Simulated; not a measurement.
# Br2O4Ca2, r2SCAN: a self-consistent calculation at fixed positions

Program: an electronic-structure code (development build), plane waves with its own PAW datasets. The cell is a known structure type with other elements put in, then strained and with its atoms displaced. It was generated, and needn't be a real material.

## Input

Lengths are in Å, energies in eV and positions fractional. Keys for the starting density, mixing and convergence are left out.

```yaml
crystal:
  lattice:
    - [4.195648, 0.023948, 0.027037]
    - [2.038918, -10.280085, -0.155017]
    - [-0.026207, -0.066413, -3.995021]
  atoms:
    - { symbol: Br, position: [0.193107, 0.632459, 0.764171] }
    - { symbol: Br, position: [0.808165, 0.37014, 0.253174] }
    - { symbol: O, position: [0.03259, 0.929364, 0.752377] }
    - { symbol: O, position: [0.945337, 0.077801, 0.24517] }
    - { symbol: Ca, position: [0.912693, 0.154465, 0.74923] }
    - { symbol: Ca, position: [0.099397, 0.839931, 0.252079] }
    - { symbol: O, position: [0.419918, 0.16282, 0.745109] }
    - { symbol: O, position: [0.595885, 0.837406, 0.255288] }
kpoints:
  mp_grid: { grid: [5, 2, 5], shift: [0.0, 0.5, 0.0] }
magnetization:
  spin_polarized: false
scf:
  occupations: { method: fermi_dirac }
  lower_state_search: "off"
hamiltonian:
  pseudopotentials: { kind: paw }
  xc: r2scan
basis:
  ecutwfc: 500
```

## Result

- Free energy: -11495.8323 eV per cell, -1436.9790 eV per atom (its zero depends on the PAW datasets)
- Energy extrapolated to zero smearing: -11495.5428 eV per cell
- Valence electrons: 58
- k-points at the start of the run: 25
- Spin: not polarised

Electrons near each atom are the smooth valence density's integral over a sphere (radii in Å: Br 1.40, O 0.95, Ca 1.40). The spheres may overlap, only waves up to 11 Å⁻¹ are summed, and the values aren't ionic charges.

| Atom | Electrons |
|---|---|
| Br 1 | 5.87 |
| Br 2 | 5.84 |
| O 3 | 5.39 |
| O 4 | 5.39 |
| Ca 5 | 8.99 |
| Ca 6 | 8.90 |
| O 7 | 5.39 |
| O 8 | 5.40 |

Long-wave Fourier components of the smooth valence density, as its integral over the cell times exp(-iG·r), in electrons:

| h k l | d, Å | Re | Im |
|---|---|---|---|
| 0 1 0 | 10.287 | 18.1 | 0.01 |
| 0 2 0 | 5.144 | -5.42 | -0.50 |
| 1 0 0 | 4.120 | 15.7 | 0.67 |
| 1 1 0 | 4.102 | 17.5 | 0.65 |
| 0 0 1 | 3.993 | 0.06 | 0.02 |
| 0 1 1 | 3.764 | 9.18 | 0.58 |
| 0 1 -1 | 3.682 | -9.54 | -0.13 |
| 1 -1 0 | 3.597 | 0.26 | 0.66 |
| 1 2 0 | 3.561 | 2.15 | 0.34 |
| 0 3 0 | 3.429 | -14.7 | -0.90 |
| 0 2 1 | 3.206 | 18.3 | 0.16 |
| 0 2 -1 | 3.105 | -17.1 | -1.04 |
| 1 -2 0 | 2.954 | 6.07 | 0.76 |
| 1 3 0 | 2.921 | 7.21 | -0.62 |

This state isn't known to be the ground state.
